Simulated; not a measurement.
# Cu2ZnSnSe4, PBE: a self-consistent calculation at fixed positions

Program: an electronic-structure code (development build), plane waves with its own PAW datasets. The cell is a known structure type with other elements put in, then strained and with its atoms displaced. It was generated, and needn't be a real material.

## Input

Lengths are in Å, energies in eV and positions fractional. Keys for the starting density, mixing and convergence are left out.

```yaml
crystal:
  lattice:
    - [-0.010591, 5.577576, -0.043266]
    - [5.483762, -0.010591, -0.173987]
    - [2.910271, 2.826684, -5.667794]
  atoms:
    - { symbol: Cu, position: [0.99221, 0.002993, 0.998722] }
    - { symbol: Cu, position: [0.756161, 0.235111, 0.509076] }
    - { symbol: Zn, position: [0.253129, 0.732367, 0.48756] }
    - { symbol: Sn, position: [0.502285, 0.496152, 0.016858] }
    - { symbol: Se, position: [0.389997, 0.906385, 0.724269] }
    - { symbol: Se, position: [0.124327, 0.125042, 0.255583] }
    - { symbol: Se, position: [0.890383, 0.357149, 0.751735] }
    - { symbol: Se, position: [0.616135, 0.614614, 0.275299] }
kpoints:
  mp_grid: { grid: [4, 4, 3], shift: [0.5, 0.0, 0.5] }
magnetization:
  spin_polarized: false
scf:
  occupations: { method: fermi_dirac }
  lower_state_search: "off"
hamiltonian:
  pseudopotentials: { kind: paw }
  xc: pbe
basis:
  ecutwfc: 420
```

## Result

- Free energy: -44471.6534 eV per cell, -5558.9567 eV per atom (its zero depends on the PAW datasets)
- Energy extrapolated to zero smearing: -44471.6521 eV per cell
- Valence electrons: 128
- k-points at the start of the run: 24
- Spin: not polarised

Electrons near each atom are the smooth valence density's integral over a sphere (radii in Å: Cu 1.40, Zn 1.40, Sn 1.40, Se 1.40). The spheres may overlap, only waves up to 11 Å⁻¹ are summed, and the values aren't ionic charges.

| Atom | Electrons |
|---|---|
| Cu 1 | 18.75 |
| Cu 2 | 18.90 |
| Zn 3 | 11.63 |
| Sn 4 | 12.49 |
| Se 5 | 15.25 |
| Se 6 | 15.31 |
| Se 7 | 15.32 |
| Se 8 | 15.32 |

Long-wave Fourier components of the smooth valence density, as its integral over the cell times exp(-iG·r), in electrons:

| h k l | d, Å | Re | Im |
|---|---|---|---|
| 0 0 1 | 5.550 | -3.89 | -0.85 |
| 0 1 1 | 5.038 | 9.18 | 8.45 |
| 1 0 1 | 5.015 | 6.25 | -3.54 |
| 1 0 0 | 4.952 | 6.02 | 7.21 |
| 0 1 0 | 4.793 | 8.78 | -11.0 |
| 1 -1 0 | 3.916 | 0.74 | 5.35 |
| 1 1 1 | 3.898 | 0.20 | -2.58 |
| 1 1 2 | 3.277 | 50.0 | 46.0 |
| 1 -1 -1 | 3.252 | 48.1 | 44.0 |
| 0 1 2 | 3.159 | 2.75 | -6.49 |
| 1 -1 1 | 3.150 | 44.7 | -47.4 |
| 1 1 0 | 3.110 | 44.8 | -41.9 |
| 1 0 2 | 3.106 | 5.53 | 10.3 |
| 1 0 -1 | 3.061 | 10.7 | -6.53 |

This state isn't known to be the ground state.
